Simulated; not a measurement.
# Ti8As8, a composed functional: a self-consistent calculation at fixed positions

Program: an electronic-structure code (development build), plane waves with its own PAW datasets. The cell is a known structure type with other elements put in, then strained and with its atoms displaced. It was generated, and needn't be a real material.

## Input

Lengths are in Å, energies in eV and positions fractional. Keys for the starting density, mixing and convergence are left out.

```yaml
crystal:
  lattice:
    - [5.781601, 0.012884, 0.006925]
    - [0.013412, 6.014822, 0.004367]
    - [0.012531, 0.007591, 10.460808]
  atoms:
    - { symbol: Ti, position: [0.673498, 0.178579, 0.206431] }
    - { symbol: Ti, position: [0.845112, 0.837729, 0.727126] }
    - { symbol: Ti, position: [0.15722, 0.337817, 0.762559] }
    - { symbol: Ti, position: [0.30215, 0.681777, 0.282854] }
    - { symbol: Ti, position: [0.074946, 0.149736, 0.412014] }
    - { symbol: Ti, position: [0.387814, 0.903022, 0.916811] }
    - { symbol: Ti, position: [0.591611, 0.377005, 0.58266] }
    - { symbol: Ti, position: [0.877721, 0.598506, 0.101333] }
    - { symbol: As, position: [0.171372, 0.186213, 0.102213] }
    - { symbol: As, position: [0.328505, 0.81132, 0.621935] }
    - { symbol: As, position: [0.660612, 0.316338, 0.880148] }
    - { symbol: As, position: [0.81253, 0.628101, 0.364788] }
    - { symbol: As, position: [0.386391, 0.455373, 0.035714] }
    - { symbol: As, position: [0.093964, 0.563092, 0.518588] }
    - { symbol: As, position: [0.893602, 0.084264, 0.974168] }
    - { symbol: As, position: [0.570955, 0.963904, 0.489691] }
kpoints:
  mp_grid: { grid: [3, 3, 2], shift: [0.0, 0.5, 0.5] }
magnetization:
  spin_polarized: false
scf:
  occupations: { method: fermi_dirac, width: 0.0151 }
  lower_state_search: "off"
hamiltonian:
  pseudopotentials: { kind: paw }
  xc: { exchange: r2scan, correlation: pbe }
basis:
  ecutwfc: 500
```

## Result

- Free energy: -58935.6439 eV per cell, -3683.4777 eV per atom (its zero depends on the PAW datasets)
- Energy extrapolated to zero smearing: -58935.6374 eV per cell
- Valence electrons: 216
- k-points at the start of the run: 9
- Spin: not polarised

Electrons near each atom are the smooth valence density's integral over a sphere (radii in Å: Ti 1.40, As 1.40). The spheres may overlap, only waves up to 11 Å⁻¹ are summed, and the values aren't ionic charges.

| Atom | Electrons |
|---|---|
| Ti 1 | 10.46 |
| Ti 2 | 10.38 |
| Ti 3 | 10.40 |
| Ti 4 | 10.41 |
| Ti 5 | 10.40 |
| Ti 6 | 10.41 |
| Ti 7 | 10.45 |
| Ti 8 | 10.46 |
| As 9 | 14.56 |
| As 10 | 14.38 |
| As 11 | 14.32 |
| As 12 | 14.11 |
| As 13 | 14.42 |
| As 14 | 14.39 |
| As 15 | 14.58 |
| As 16 | 14.30 |

Long-wave Fourier components of the smooth valence density, as its integral over the cell times exp(-iG·r), in electrons:

| h k l | d, Å | Re | Im |
|---|---|---|---|
| 0 0 1 | 10.461 | 1.17 | -0.65 |
| 0 1 0 | 6.015 | -6.14 | -8.39 |
| 1 0 0 | 5.782 | 0.89 | -1.24 |
| 0 0 2 | 5.230 | 32.9 | -5.44 |
| 0 1 1 | 5.218 | 3.01 | -26.3 |
| 0 1 -1 | 5.211 | 3.78 | -42.4 |
| 1 0 1 | 5.065 | 2.72 | -6.82 |
| 1 0 -1 | 5.055 | -1.84 | 10.8 |
| 1 1 0 | 4.178 | 1.66 | 2.03 |
| 1 -1 0 | 4.159 | -11.2 | 6.63 |
| 0 1 2 | 3.950 | 4.85 | -0.46 |
| 0 1 -2 | 3.944 | 1.88 | -16.6 |
| 1 0 2 | 3.883 | -24.9 | -1.23 |
| 1 1 1 | 3.883 | 17.3 | 8.05 |

This state isn't known to be the ground state.
